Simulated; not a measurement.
# Sc2O4Cu2, r2SCAN +U: a self-consistent calculation at fixed positions

Program: an electronic-structure code (development build), plane waves with its own PAW datasets. The cell matches entry 1539824 of the Crystallography Open Database, at 0.983 times its volume per atom.

## Input

Lengths are in Å, energies in eV and positions fractional. Keys for the starting density, mixing and convergence are left out.

```yaml
crystal:
  lattice:
    - [1.59866161, 0.92298284, 5.66412942]
    - [-3.19732322, 1.84596568, 11.32825884]
    - [0.0, -1.84597563, 5.66412942]
  atoms:
    - { symbol: Sc, position: [0.5, 0.25, 0.5] }
    - { symbol: Sc, position: [0.5, 0.75, 0.5] }
    - { symbol: O, position: [0.1052, 0.0526, 0.1052] }
    - { symbol: O, position: [0.1052, 0.5526, 0.1052] }
    - { symbol: O, position: [0.8948, 0.4474, 0.8948] }
    - { symbol: O, position: [0.8948, 0.9474, 0.8948] }
    - { symbol: Cu, position: [0.0, 0.0, 0.0] }
    - { symbol: Cu, position: [0.0, 0.5, 0.0] }
kpoints:
  mp_grid: { grid: [7, 4, 7], shift: [0.5, 0.5, 0.5] }
magnetization:
  spin_polarized: true
scf:
  occupations: { method: fermi_dirac }
hamiltonian:
  pseudopotentials: { kind: paw }
  xc: r2scan
  hubbard:
    projectors: all-electron-ortho-atomic
    sites: [{ species: Cu, l: d, u: 2.67, j: 0.86 }]
basis:
  ecutwfc: 500
```

## Result

- Free energy: -19827.7209 eV per cell, -2478.4651 eV per atom (its zero depends on the PAW datasets)
- Energy extrapolated to zero smearing: -19827.7209 eV per cell
- Valence electrons: 84
- k-points at the start of the run: 56
- Spin: collinear, with every site's spin moment under 0.01 μB

Electrons near each atom are the smooth valence density's integral over a sphere (radii in Å: Sc 1.40, O 0.95, Cu 1.40). The spheres may overlap, only waves up to 11 Å⁻¹ are summed, and the values aren't ionic charges.

| Atom | Electrons |
|---|---|
| Sc 1 | 9.93 |
| Sc 2 | 9.93 |
| O 3 | 5.83 |
| O 4 | 5.83 |
| O 5 | 5.83 |
| O 6 | 5.83 |
| Cu 7 | 19.25 |
| Cu 8 | 19.25 |

Long-wave Fourier components of the smooth valence density, as its integral over the cell times exp(-iG·r), in electrons:

| h k l | d, Å | Re | Im |
|---|---|---|---|
| 1 2 1 | 5.664 | 7.88 | 0.00 |
| 2 4 2 | 2.832 | 28.7 | 0.00 |
| 0 2 0 | 2.733 | 29.7 | 0.00 |
| 0 0 1 | 2.733 | 29.7 | 0.00 |
| 1 0 0 | 2.733 | 29.7 | 0.00 |
| 1 0 1 | 2.633 | 42.5 | 0.00 |
| 0 2 1 | 2.633 | 42.5 | 0.00 |
| 1 2 0 | 2.633 | 42.5 | 0.00 |
| 1 4 1 | 2.320 | 22.3 | 0.00 |
| 1 2 2 | 2.320 | 22.3 | 0.00 |
| 2 2 1 | 2.320 | 22.3 | 0.00 |
| 2 2 2 | 2.147 | 1.89 | 0.00 |
| 1 4 2 | 2.147 | 1.89 | 0.00 |
| 2 4 1 | 2.147 | 1.89 | 0.00 |

This state isn't known to be the ground state.
